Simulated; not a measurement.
# Sb4Y4, r2SCAN: a self-consistent calculation at fixed positions

Program: an electronic-structure code (development build), plane waves with its own PAW datasets. The cell is disordered. It was generated, and needn't be a real material.

## Input

Lengths are in Å, energies in eV and positions fractional. Keys for the starting density, mixing and convergence are left out.

```yaml
crystal:
  lattice:
    - [5.579648, -1.109419, -0.263985]
    - [0.437201, 6.876602, -0.763162]
    - [-0.747871, -0.495183, 5.959115]
  atoms:
    - { symbol: Sb, position: [0.082943, 0.654415, 0.695061] }
    - { symbol: Sb, position: [0.688902, 0.838968, 0.408302] }
    - { symbol: Sb, position: [0.179333, 0.942709, 0.447025] }
    - { symbol: Sb, position: [0.402418, 0.331551, 0.592938] }
    - { symbol: "Y", position: [0.627489, 0.743538, 0.883847] }
    - { symbol: "Y", position: [0.242218, 0.535262, 0.200667] }
    - { symbol: "Y", position: [0.703128, 0.283085, 0.216226] }
    - { symbol: "Y", position: [0.920932, 0.225521, 0.736026] }
kpoints:
  mp_grid: { grid: [3, 3, 3], shift: [0.0, 0.5, 0.5] }
magnetization:
  spin_polarized: false
scf:
  occupations: { method: fermi_dirac }
  lower_state_search: "off"
hamiltonian:
  pseudopotentials: { kind: paw }
  xc: r2scan
basis:
  ecutwfc: 500
```

## Result

- Free energy: -41436.8923 eV per cell, -5179.6115 eV per atom (its zero depends on the PAW datasets)
- Energy extrapolated to zero smearing: -41436.7771 eV per cell
- Valence electrons: 104
- k-points at the start of the run: 14
- Spin: not polarised

Electrons near each atom are the smooth valence density's integral over a sphere (radii in Å: Sb 1.40, Y 1.40). The spheres may overlap, only waves up to 11 Å⁻¹ are summed, and the values aren't ionic charges.

| Atom | Electrons |
|---|---|
| Sb 1 | 13.31 |
| Sb 2 | 13.31 |
| Sb 3 | 13.29 |
| Sb 4 | 13.32 |
| Y 5 | 8.88 |
| Y 6 | 8.96 |
| Y 7 | 8.83 |
| Y 8 | 9.00 |

Long-wave Fourier components of the smooth valence density, as its integral over the cell times exp(-iG·r), in electrons:

| h k l | d, Å | Re | Im |
|---|---|---|---|
| 0 1 0 | 6.706 | -4.39 | 8.41 |
| 0 0 1 | 5.809 | -27.5 | 5.66 |
| 1 0 0 | 5.556 | 0.86 | -3.36 |
| 0 1 -1 | 4.969 | -11.8 | 5.18 |
| 1 -1 0 | 4.664 | 2.24 | 3.83 |
| 1 0 -1 | 4.437 | -5.32 | 1.44 |
| 0 1 1 | 3.976 | -10.3 | -8.23 |
| 1 1 0 | 3.975 | 2.62 | 12.8 |
| 1 1 -1 | 3.771 | 2.68 | -3.41 |
| 1 0 1 | 3.694 | 3.12 | 18.7 |
| 1 -1 1 | 3.640 | -6.55 | 12.6 |
| 1 -1 -1 | 3.634 | -10.5 | 10.8 |
| 0 2 0 | 3.353 | -17.0 | 11.9 |
| 0 2 -1 | 3.230 | -13.6 | -2.25 |

This state isn't known to be the ground state.
